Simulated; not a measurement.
# Ba2TiClO2, HSE06: a self-consistent calculation at fixed positions

Program: an electronic-structure code (development build), plane waves with its own PAW datasets. The cell is a known structure type with other elements put in, at an estimated volume. It was generated, and needn't be a real material.

## Input

Lengths are in Å, energies in eV and positions fractional. Keys for the starting density, mixing and convergence are left out.

```yaml
crystal:
  lattice:
    - [4.27891741, 0.0, 0.0]
    - [-2.13945871, 3.70565596, 0.0]
    - [-2.13945871, 1.23521865, 9.80088907]
  atoms:
    - { symbol: Ba, position: [0.7475, 0.2525, 0.2425] }
    - { symbol: Ba, position: [0.2525, 0.7475, 0.7575] }
    - { symbol: Ti, position: [0.5, 0.5, 0.5], spin: 1.0 }
    - { symbol: Cl, position: [0.0, 0.0, 0.0] }
    - { symbol: O, position: [0.439, 0.561, 0.317] }
    - { symbol: O, position: [0.561, 0.439, 0.683] }
kpoints:
  mp_grid: { grid: [5, 5, 2], shift: [0, 0, 0] }
magnetization:
  spin_polarized: true
scf:
  occupations: { method: fermi_dirac }
hamiltonian:
  pseudopotentials: { kind: paw }
  xc: hse06
basis:
  ecutwfc: 420
```

## Result

- Free energy: -16631.2301 eV per cell, -2771.8717 eV per atom (its zero depends on the PAW datasets)
- Energy extrapolated to zero smearing: -16631.2173 eV per cell
- Valence electrons: 51
- k-points at the start of the run: 18
- Spin: collinear
- Total spin moment of the cell: about 1.5 μB

Electrons near each atom are the smooth valence density's integral over a sphere (radii in Å: Ba 1.40, Ti 1.40, Cl 1.28, O 0.95). The spheres may overlap, only waves up to 11 Å⁻¹ are summed, and the values aren't ionic charges. The spin moments are the program's own, from other spheres that don't overlap.

| Atom | Electrons | Spin moment, μB |
|---|---|---|
| Ba 1 | 7.39 | 0.01 |
| Ba 2 | 7.39 | 0.01 |
| Ti 3 | 11.63 | 0.59 |
| Cl 4 | 6.23 | 0.00 |
| O 5 | 5.78 | -0.02 |
| O 6 | 5.78 | -0.02 |

Long-wave Fourier components of the smooth valence density, as its integral over the cell times exp(-iG·r), in electrons:

| h k l | d, Å | Re | Im |
|---|---|---|---|
| 0 0 1 | 9.801 | -8.77 | 0.00 |
| 0 0 2 | 4.900 | -4.75 | 0.00 |
| 1 0 0 | 3.677 | -13.4 | 0.00 |
| 0 1 0 | 3.677 | -13.4 | 0.00 |
| 1 -1 -1 | 3.677 | -13.4 | 0.00 |
| 1 0 -1 | 3.593 | 10.6 | 0.00 |
| 0 1 1 | 3.593 | 10.6 | 0.00 |
| 1 -1 0 | 3.593 | 10.6 | 0.00 |
| 1 0 1 | 3.309 | 20.2 | 0.00 |
| 1 -1 -2 | 3.309 | 20.2 | 0.00 |
| 0 1 -1 | 3.309 | 20.2 | 0.00 |
| 0 0 3 | 3.267 | 4.24 | 0.00 |
| 0 1 2 | 3.135 | -0.95 | 0.00 |
| 1 0 -2 | 3.135 | -0.95 | 0.00 |

A later search on this cell and these settings reached a state 26 meV per atom lower, so the state above isn't the ground state. A hybrid can settle in a wrong state on a partly filled d or f shell, so these values are doubtful.
